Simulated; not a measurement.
# F6Cr2K2, r2SCAN +U: a self-consistent calculation at fixed positions

Program: an electronic-structure code (development build), plane waves with its own PAW datasets. The cell is strained, with displaced atoms. It was generated, and needn't be a real material.

## Input

Lengths are in Å, energies in eV and positions fractional. Keys for the starting density, mixing and convergence are left out.

```yaml
crystal:
  lattice:
    - [-3.081455, 3.031812, 4.074595]
    - [3.084189, -3.04408, 4.085913]
    - [3.106955, 3.06958, -4.083851]
  atoms:
    - { symbol: F, position: [0.754288, 0.250763, 0.458235] }
    - { symbol: F, position: [0.251476, 0.715044, 0.501596] }
    - { symbol: Cr, position: [0.504619, 0.99197, 0.496597] }
    - { symbol: Cr, position: [0.009353, 0.465058, 0.497892] }
    - { symbol: K, position: [0.280748, 0.259261, 0.028041] }
    - { symbol: K, position: [0.794976, 0.810816, 0.018089] }
    - { symbol: F, position: [0.707618, 0.230097, 0.965883] }
    - { symbol: F, position: [0.286384, 0.293521, 0.531754] }
    - { symbol: F, position: [0.266814, 0.773619, 0.038149] }
    - { symbol: F, position: [0.761558, 0.735815, 0.519744] }
kpoints:
  mp_grid: { grid: [4, 4, 4], shift: [0.0, 0.0, 0.0] }
magnetization:
  spin_polarized: false
scf:
  occupations: { method: fermi_dirac }
  lower_state_search: "off"
hamiltonian:
  pseudopotentials: { kind: paw }
  xc: r2scan
  hubbard:
    projectors: all-electron-ortho-atomic
    sites: [{ species: Cr, l: d, u_eff: 3.97 }]
total_charge: 1
basis:
  ecutwfc: 500
```

## Result

- Free energy: -14715.1087 eV per cell, -1471.5109 eV per atom (its zero depends on the PAW datasets)
- Energy extrapolated to zero smearing: -14715.0374 eV per cell
- Valence electrons: 87
- k-points at the start of the run: 36
- Spin: not polarised

Electrons near each atom are the smooth valence density's integral over a sphere (radii in Å: F 0.96, Cr 1.40, K 1.40). The spheres may overlap, only waves up to 11 Å⁻¹ are summed, and the values aren't ionic charges.

| Atom | Electrons |
|---|---|
| F 1 | 6.77 |
| F 2 | 6.71 |
| Cr 3 | 12.81 |
| Cr 4 | 13.42 |
| K 5 | 7.79 |
| K 6 | 7.80 |
| F 7 | 6.70 |
| F 8 | 6.72 |
| F 9 | 6.70 |
| F 10 | 6.69 |

Eigenvalues of the Hubbard occupation matrices (for one spin):

- Cr 3 3d: 0.06 0.07 0.14 0.86 0.99
- Cr 4 3d: 0.08 0.11 0.19 0.72 0.99

Long-wave Fourier components of the smooth valence density, as its integral over the cell times exp(-iG·r), in electrons:

| h k l | d, Å | Re | Im |
|---|---|---|---|
| 0 1 0 | 4.934 | 0.45 | -2.27 |
| 1 0 -1 | 4.931 | 0.30 | 0.52 |
| 0 1 -1 | 4.894 | 6.26 | 1.76 |
| 1 0 0 | 4.879 | -2.74 | -0.53 |
| 0 0 1 | 4.364 | -21.5 | -1.96 |
| 1 -1 0 | 4.328 | -21.0 | 3.32 |
| 1 1 -1 | 4.080 | 22.0 | 5.82 |
| 1 -1 -1 | 3.095 | 17.3 | -7.44 |
| 1 -1 1 | 3.051 | 17.5 | -3.05 |
| 1 1 -2 | 2.983 | -17.7 | -0.91 |
| 1 1 0 | 2.978 | -16.0 | 6.92 |
| 0 2 -1 | 2.973 | -16.7 | -1.00 |
| 2 0 -1 | 2.965 | -16.7 | 0.00 |
| 1 0 -2 | 2.623 | 6.10 | -0.52 |

This state isn't known to be the ground state.
